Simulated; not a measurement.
# La3Sb, a composed functional: a self-consistent calculation at fixed positions

Program: an electronic-structure code (development build), plane waves with its own PAW datasets. The cell is a known structure type with other elements put in, at an estimated volume. It was generated, and needn't be a real material.

## Input

Lengths are in Å, energies in eV and positions fractional. Keys for the starting density, mixing and convergence are left out.

```yaml
crystal:
  lattice:
    - [5.075239, 0.0, 0.0]
    - [0.0, 5.075239, 0.0]
    - [0.0, 0.0, 5.075239]
  atoms:
    - { symbol: La, position: [0.0, 0.5, 0.5] }
    - { symbol: La, position: [0.5, 0.0, 0.5] }
    - { symbol: La, position: [0.5, 0.5, 0.0] }
    - { symbol: Sb, position: [0.0, 0.0, 0.0] }
kpoints:
  mp_grid: { grid: [4, 4, 4], shift: [0.5, 0.5, 0.5] }
magnetization:
  spin_polarized: false
scf:
  occupations: { method: fermi_dirac }
  lower_state_search: "off"
hamiltonian:
  pseudopotentials: { kind: paw }
  xc: { exchange: r2scan, correlation: pbe }
basis:
  ecutwfc: 500
```

## Result

- Free energy: -25293.6707 eV per cell, -6323.4177 eV per atom (its zero depends on the PAW datasets)
- Energy extrapolated to zero smearing: -25293.5946 eV per cell
- Valence electrons: 48
- k-points at the start of the run: 4
- Spin: not polarised

Electrons near each atom are the smooth valence density's integral over a sphere (radii in Å: La 1.40, Sb 1.40). The spheres may overlap, only waves up to 11 Å⁻¹ are summed, and the values aren't ionic charges.

| Atom | Electrons |
|---|---|
| La 1 | 8.29 |
| La 2 | 8.29 |
| La 3 | 8.29 |
| Sb 4 | 13.12 |

Long-wave Fourier components of the smooth valence density, as its integral over the cell times exp(-iG·r), in electrons:

| h k l | d, Å | Re | Im |
|---|---|---|---|
| 0 0 1 | 5.075 | 4.79 | 0.00 |
| 0 1 0 | 5.075 | 4.79 | 0.00 |
| 1 0 0 | 5.075 | 4.79 | 0.00 |
| 0 1 1 | 3.589 | 5.14 | 0.00 |
| 0 1 -1 | 3.589 | 5.14 | 0.00 |
| 1 0 1 | 3.589 | 5.14 | 0.00 |
| 1 0 -1 | 3.589 | 5.14 | 0.00 |
| 1 1 0 | 3.589 | 5.14 | 0.00 |
| 1 -1 0 | 3.589 | 5.14 | 0.00 |
| 1 1 1 | 2.930 | 20.0 | 0.00 |
| 1 1 -1 | 2.930 | 20.0 | 0.00 |
| 1 -1 1 | 2.930 | 20.0 | 0.00 |
| 1 -1 -1 | 2.930 | 20.0 | 0.00 |
| 0 0 2 | 2.538 | 16.0 | 0.00 |

This state isn't known to be the ground state.
